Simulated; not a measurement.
# SnNbRh, PBE: a self-consistent calculation at fixed positions

Program: an electronic-structure code (development build), plane waves with its own PAW datasets. The cell is strained, with displaced atoms. It was generated, and needn't be a real material.

## Input

Lengths are in Å, energies in eV and positions fractional. Keys for the starting density, mixing and convergence are left out.

```yaml
crystal:
  lattice:
    - [0.003117, 3.036073, 3.143266]
    - [2.878199, 0.116451, 3.029932]
    - [3.006231, 3.05077, -0.011581]
  atoms:
    - { symbol: Sn, position: [0.244416, 0.259821, 0.270527] }
    - { symbol: Nb, position: [0.052366, 0.956285, 0.996945] }
    - { symbol: Rh, position: [0.479882, 0.533595, 0.497605] }
kpoints:
  mp_grid: { grid: [5, 5, 5], shift: [0.0, 0.5, 0.5] }
magnetization:
  spin_polarized: false
scf:
  occupations: { method: fermi_dirac }
  lower_state_search: "off"
hamiltonian:
  pseudopotentials: { kind: paw }
  xc: pbe
basis:
  ecutwfc: 420
```

## Result

- Free energy: -16976.9754 eV per cell, -5658.9918 eV per atom (its zero depends on the PAW datasets)
- Energy extrapolated to zero smearing: -16976.9323 eV per cell
- Valence electrons: 44
- k-points at the start of the run: 63
- Spin: not polarised

Electrons near each atom are the smooth valence density's integral over a sphere (radii in Å: Sn 1.40, Nb 1.40, Rh 1.40). The spheres may overlap, only waves up to 11 Å⁻¹ are summed, and the values aren't ionic charges.

| Atom | Electrons |
|---|---|
| Sn 1 | 13.14 |
| Nb 2 | 11.58 |
| Rh 3 | 16.52 |

Long-wave Fourier components of the smooth valence density, as the integral over the cell of the density times exp(-iG·r), in electrons:

| h k l | d, Å | Re | Im |
|---|---|---|---|
| 0 0 1 | 3.530 | -5.35 | -9.22 |
| 1 1 1 | 3.510 | -2.68 | 9.68 |
| 1 0 0 | 3.499 | -4.13 | -13.3 |
| 0 1 0 | 3.331 | -4.72 | -4.25 |
| 1 1 0 | 3.089 | 9.52 | -1.08 |
| 1 0 1 | 2.982 | 8.80 | 0.21 |
| 0 1 1 | 2.937 | 8.71 | 1.42 |
| 2 1 1 | 2.184 | 17.5 | -1.85 |
| 1 0 -1 | 2.175 | 17.3 | 0.29 |
| 1 1 2 | 2.141 | 17.0 | -2.07 |
| 0 1 -1 | 2.109 | 16.5 | -0.25 |
| 1 2 1 | 2.084 | 16.0 | -2.23 |
| 1 -1 0 | 2.046 | 15.0 | 0.64 |
| 2 1 0 | 1.881 | -2.93 | 3.15 |

This state isn't known to be the ground state.
